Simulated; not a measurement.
# O2F2Cl2, PBE: a self-consistent calculation at fixed positions

Program: an electronic-structure code (development build), plane waves with its own PAW datasets. The cell is a known structure type with other elements put in, at an estimated volume. It was generated, and needn't be a real material.

## Input

Lengths are in Å, energies in eV and positions fractional. Keys for the starting density, mixing and convergence are left out.

```yaml
crystal:
  lattice:
    - [3.531002, 0.0, 0.0]
    - [0.0, 3.531002, 0.0]
    - [0.0, 0.0, 5.954667]
  atoms:
    - { symbol: O, position: [0.25, 0.25, 0.2015] }
    - { symbol: O, position: [0.75, 0.75, 0.7985] }
    - { symbol: F, position: [0.75, 0.25, 0.0] }
    - { symbol: F, position: [0.25, 0.75, 0.0] }
    - { symbol: Cl, position: [0.25, 0.25, 0.6429] }
    - { symbol: Cl, position: [0.75, 0.75, 0.3571] }
kpoints:
  mp_grid: { grid: [5, 5, 3], shift: [0.5, 0.5, 0.0] }
magnetization:
  spin_polarized: false
scf:
  occupations: { method: fermi_dirac }
  lower_state_search: "off"
hamiltonian:
  pseudopotentials: { kind: paw }
  xc: pbe
basis:
  ecutwfc: 420
```

## Result

- Free energy: -4891.4659 eV per cell, -815.2443 eV per atom (its zero depends on the PAW datasets)
- Energy extrapolated to zero smearing: -4891.3010 eV per cell
- Valence electrons: 40
- k-points at the start of the run: 12
- Spin: not polarised

Electrons near each atom are the smooth valence density's integral over a sphere (radii in Å: O 0.95, F 0.96, Cl 1.28). The spheres may overlap, only waves up to 11 Å⁻¹ are summed, and the values aren't ionic charges.

| Atom | Electrons |
|---|---|
| O 1 | 5.06 |
| O 2 | 5.06 |
| F 3 | 6.42 |
| F 4 | 6.42 |
| Cl 5 | 5.82 |
| Cl 6 | 5.82 |

Long-wave Fourier components of the smooth valence density, as its integral over the cell times exp(-iG·r), in electrons:

| h k l | d, Å | Re | Im |
|---|---|---|---|
| 0 0 1 | 5.955 | 9.19 | 0.00 |
| 0 1 1 | 3.037 | -2.73 | 0.00 |
| 0 1 -1 | 3.037 | 2.73 | 0.00 |
| 1 0 1 | 3.037 | -2.73 | 0.00 |
| 1 0 -1 | 3.037 | 2.73 | 0.00 |
| 0 0 2 | 2.977 | 2.33 | 0.00 |
| 1 1 0 | 2.497 | -2.63 | 0.00 |
| 1 -1 0 | 2.497 | 2.63 | 0.00 |
| 1 1 1 | 2.303 | 9.51 | 0.00 |
| 1 1 -1 | 2.303 | 9.51 | 0.00 |
| 1 -1 1 | 2.303 | -9.51 | 0.00 |
| 1 -1 -1 | 2.303 | -9.51 | 0.00 |
| 0 1 2 | 2.276 | -7.63 | 0.00 |
| 0 1 -2 | 2.276 | 7.63 | 0.00 |

This state isn't known to be the ground state.
